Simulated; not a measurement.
# Sb2Mn2Eu, r2SCAN: a self-consistent calculation at fixed positions

Program: an electronic-structure code (development build), plane waves with its own PAW datasets. The cell is strained, with displaced atoms. It was generated, and needn't be a real material.

## Input

Lengths are in Å, energies in eV and positions fractional. Keys for the starting density, mixing and convergence are left out.

```yaml
crystal:
  lattice:
    - [4.517734, 0.098418, 0.091258]
    - [-2.173634, 4.086505, -0.11933]
    - [0.152961, -0.142644, 7.541701]
  atoms:
    - { symbol: Sb, position: [0.319435, 0.630768, 0.278] }
    - { symbol: Sb, position: [0.734382, 0.321416, 0.741215] }
    - { symbol: Mn, position: [0.282249, 0.609737, 0.56779] }
    - { symbol: Mn, position: [0.674513, 0.329112, 0.389981] }
    - { symbol: Eu, position: [0.99313, 0.978036, 0.980586] }
kpoints:
  mp_grid: { grid: [5, 4, 3], shift: [0.0, 0.0, 0.5] }
magnetization:
  spin_polarized: false
scf:
  occupations: { method: fermi_dirac }
  lower_state_search: standard
hamiltonian:
  pseudopotentials: { kind: paw }
  xc: r2scan
basis:
  ecutwfc: 500
```

## Result

- Free energy: -29575.3742 eV per cell, -5915.0748 eV per atom (its zero depends on the PAW datasets)
- Valence electrons: 77
- Spin: not polarised

Electrons near each atom are the smooth valence density's integral over a sphere (radii in Å: Sb 1.40, Mn 1.40, Eu 1.40). The spheres may overlap, only waves up to 11 Å⁻¹ are summed, and the values aren't ionic charges.

| Atom | Electrons |
|---|---|
| Sb 1 | 13.40 |
| Sb 2 | 13.23 |
| Mn 3 | 14.51 |
| Mn 4 | 14.15 |
| Eu 5 | 14.64 |

Long-wave Fourier components of the smooth valence density, as its integral over the cell times exp(-iG·r), in electrons:

| h k l | d, Å | Re | Im |
|---|---|---|---|
| 0 0 1 | 7.533 | -11.8 | -1.10 |
| 0 1 0 | 4.131 | -15.7 | -3.20 |
| 1 0 0 | 4.034 | -1.69 | 0.42 |
| 1 -1 0 | 3.889 | -13.9 | 3.94 |
| 0 0 2 | 3.767 | 0.76 | 7.96 |
| 0 1 -1 | 3.681 | 17.8 | -1.85 |
| 1 0 1 | 3.584 | 9.62 | 10.9 |
| 0 1 1 | 3.565 | 31.3 | 5.37 |
| 1 -1 1 | 3.534 | 26.1 | -5.94 |
| 1 0 -1 | 3.529 | 25.6 | -3.00 |
| 1 -1 -1 | 3.382 | 16.8 | -2.61 |
| 0 1 -2 | 2.837 | 1.77 | 3.85 |
| 1 -1 2 | 2.781 | 26.2 | 0.35 |
| 1 0 2 | 2.779 | -1.79 | -7.45 |

This state isn't known to be the ground state.
